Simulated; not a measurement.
# Ni4B2O8, PBE: a self-consistent calculation at fixed positions

Program: an electronic-structure code (development build), plane waves with its own PAW datasets. The cell is a known structure type with other elements put in, at an estimated volume. It was generated, and needn't be a real material.

## Input

Lengths are in Å, energies in eV and positions fractional. Keys for the starting density, mixing and convergence are left out.

```yaml
crystal:
  lattice:
    - [0.0, 3.82863084, 3.82863084]
    - [3.82863084, 0.0, 3.82863084]
    - [3.82863084, 3.82863084, 0.0]
  atoms:
    - { symbol: Ni, position: [0.5, 0.5, 0.5] }
    - { symbol: Ni, position: [0.0, 0.5, 0.5] }
    - { symbol: Ni, position: [0.5, 0.5, 0.0] }
    - { symbol: Ni, position: [0.5, 0.0, 0.5] }
    - { symbol: B, position: [0.125, 0.125, 0.125] }
    - { symbol: B, position: [0.875, 0.875, 0.875] }
    - { symbol: O, position: [0.2439, 0.2439, 0.2439] }
    - { symbol: O, position: [0.2317, 0.7561, 0.7561] }
    - { symbol: O, position: [0.2439, 0.2439, 0.7683] }
    - { symbol: O, position: [0.7561, 0.2317, 0.7561] }
    - { symbol: O, position: [0.7683, 0.2439, 0.2439] }
    - { symbol: O, position: [0.7561, 0.7561, 0.7561] }
    - { symbol: O, position: [0.2439, 0.7683, 0.2439] }
    - { symbol: O, position: [0.7561, 0.7561, 0.2317] }
kpoints:
  mp_grid: { grid: [4, 4, 4], shift: [0.0, 0.0, 0.0] }
magnetization:
  spin_polarized: true
scf:
  occupations: { method: fermi_dirac, width: 0.0134 }
hamiltonian:
  pseudopotentials: { kind: paw }
  xc: pbe
basis:
  ecutwfc: 420
```

## Result

- Free energy: -28205.7806 eV per cell, -2014.6986 eV per atom (its zero depends on the PAW datasets)
- Energy extrapolated to zero smearing: -28205.7774 eV per cell
- Valence electrons: 126
- k-points at the start of the run: 8
- Spin: collinear
- Total spin moment of the cell: about 6.0 μB

Electrons near each atom are the smooth valence density's integral over a sphere (radii in Å: Ni 1.38, B 1.15, O 0.95). The spheres may overlap, only waves up to 11 Å⁻¹ are summed, and the values aren't ionic charges. The spin moments are the program's own, from other spheres that don't overlap.

| Atom | Electrons | Spin moment, μB |
|---|---|---|
| Ni 1 | 18.54 | 1.17 |
| Ni 2 | 18.54 | 1.17 |
| Ni 3 | 18.54 | 1.17 |
| Ni 4 | 18.54 | 1.17 |
| B 5 | 3.85 | 0.03 |
| B 6 | 3.85 | 0.03 |
| O 7 | 5.79 | 0.11 |
| O 8 | 5.79 | 0.11 |
| O 9 | 5.79 | 0.11 |
| O 10 | 5.79 | 0.11 |
| O 11 | 5.79 | 0.11 |
| O 12 | 5.79 | 0.11 |
| O 13 | 5.79 | 0.11 |
| O 14 | 5.79 | 0.11 |

Long-wave Fourier components of the smooth valence density, as its integral over the cell times exp(-iG·r), in electrons:

| h k l | d, Å | Re | Im |
|---|---|---|---|
| 0 0 1 | 4.421 | -25.9 | 0.00 |
| 0 1 0 | 4.421 | -25.9 | 0.00 |
| 1 0 0 | 4.421 | -25.9 | 0.00 |
| 1 1 1 | 4.421 | 25.9 | 0.00 |
| 1 2 1 | 2.707 | -2.00 | 0.00 |
| 2 1 1 | 2.707 | -2.00 | 0.00 |
| 0 1 -1 | 2.707 | 2.00 | 0.00 |
| 1 0 -1 | 2.707 | 2.00 | 0.00 |
| 1 1 2 | 2.707 | -2.00 | 0.00 |
| 1 -1 0 | 2.707 | 2.00 | 0.00 |
| 0 1 2 | 2.309 | -24.8 | 0.00 |
| 0 2 1 | 2.309 | -24.8 | 0.00 |
| 1 0 2 | 2.309 | -24.8 | 0.00 |
| 1 1 -1 | 2.309 | 24.8 | 0.00 |

This state isn't known to be the ground state.
